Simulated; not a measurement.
# BaMnO3, r2SCAN: a self-consistent calculation at fixed positions

Program: an electronic-structure code (development build), plane waves with its own PAW datasets. The cell is a known structure type with other elements put in, at an estimated volume. It was generated, and needn't be a real material.

## Input

Lengths are in Å, energies in eV and positions fractional. Keys for the starting density, mixing and convergence are left out.

```yaml
crystal:
  lattice:
    - [4.02363427, 0.0, 0.0]
    - [0.01144534, 4.02361406, 0.0]
    - [0.01144534, 0.01141503, 4.02360396]
  atoms:
    - { symbol: Ba, position: [0.0, 0.0, 0.0] }
    - { symbol: Mn, position: [0.4845, 0.4845, 0.4845] }
    - { symbol: O, position: [0.5086, 0.5086, 0.0175] }
    - { symbol: O, position: [0.0175, 0.5086, 0.5086] }
    - { symbol: O, position: [0.5086, 0.0175, 0.5086] }
kpoints:
  mp_grid: { grid: [5, 5, 5], shift: [0.5, 0.5, 0.5] }
magnetization:
  spin_polarized: false
scf:
  occupations: { method: fermi_dirac }
  lower_state_search: "off"
hamiltonian:
  pseudopotentials: { kind: paw }
  xc: r2scan
basis:
  ecutwfc: 500
```

## Result

- Free energy: -11576.7510 eV per cell, -2315.3502 eV per atom (its zero depends on the PAW datasets)
- Energy extrapolated to zero smearing: -11576.6410 eV per cell
- Valence electrons: 43
- k-points at the start of the run: 19
- Spin: not polarised

Electrons near each atom are the smooth valence density's integral over a sphere (radii in Å: Ba 1.40, Mn 1.40, O 0.95). The spheres may overlap, only waves up to 11 Å⁻¹ are summed, and the values aren't ionic charges.

| Atom | Electrons |
|---|---|
| Ba 1 | 7.39 |
| Mn 2 | 15.13 |
| O 3 | 5.65 |
| O 4 | 5.65 |
| O 5 | 5.65 |

Long-wave Fourier components of the smooth valence density, as the integral over the cell of the density times exp(-iG·r), in electrons:

| h k l | d, Å | Re | Im |
|---|---|---|---|
| 0 1 0 | 4.024 | -11.6 | -1.17 |
| 1 0 0 | 4.024 | -11.6 | -1.17 |
| 0 0 1 | 4.024 | -11.6 | -1.17 |
| 1 1 0 | 2.849 | 8.52 | 2.91 |
| 0 1 1 | 2.849 | 8.52 | 2.91 |
| 1 0 1 | 2.849 | 8.52 | 2.91 |
| 0 1 -1 | 2.841 | 8.61 | 0.00 |
| 1 0 -1 | 2.841 | 8.61 | 0.00 |
| 1 -1 0 | 2.841 | 8.61 | 0.00 |
| 1 1 1 | 2.330 | 4.30 | -4.91 |
| 1 1 -1 | 2.321 | 4.14 | -1.65 |
| 1 -1 1 | 2.321 | 4.14 | -1.65 |
| 1 -1 -1 | 2.321 | 4.14 | 1.65 |
| 0 2 0 | 2.012 | 17.2 | 0.13 |

This state isn't known to be the ground state. Spin polarisation was switched off, and a magnetic state may lie much lower.
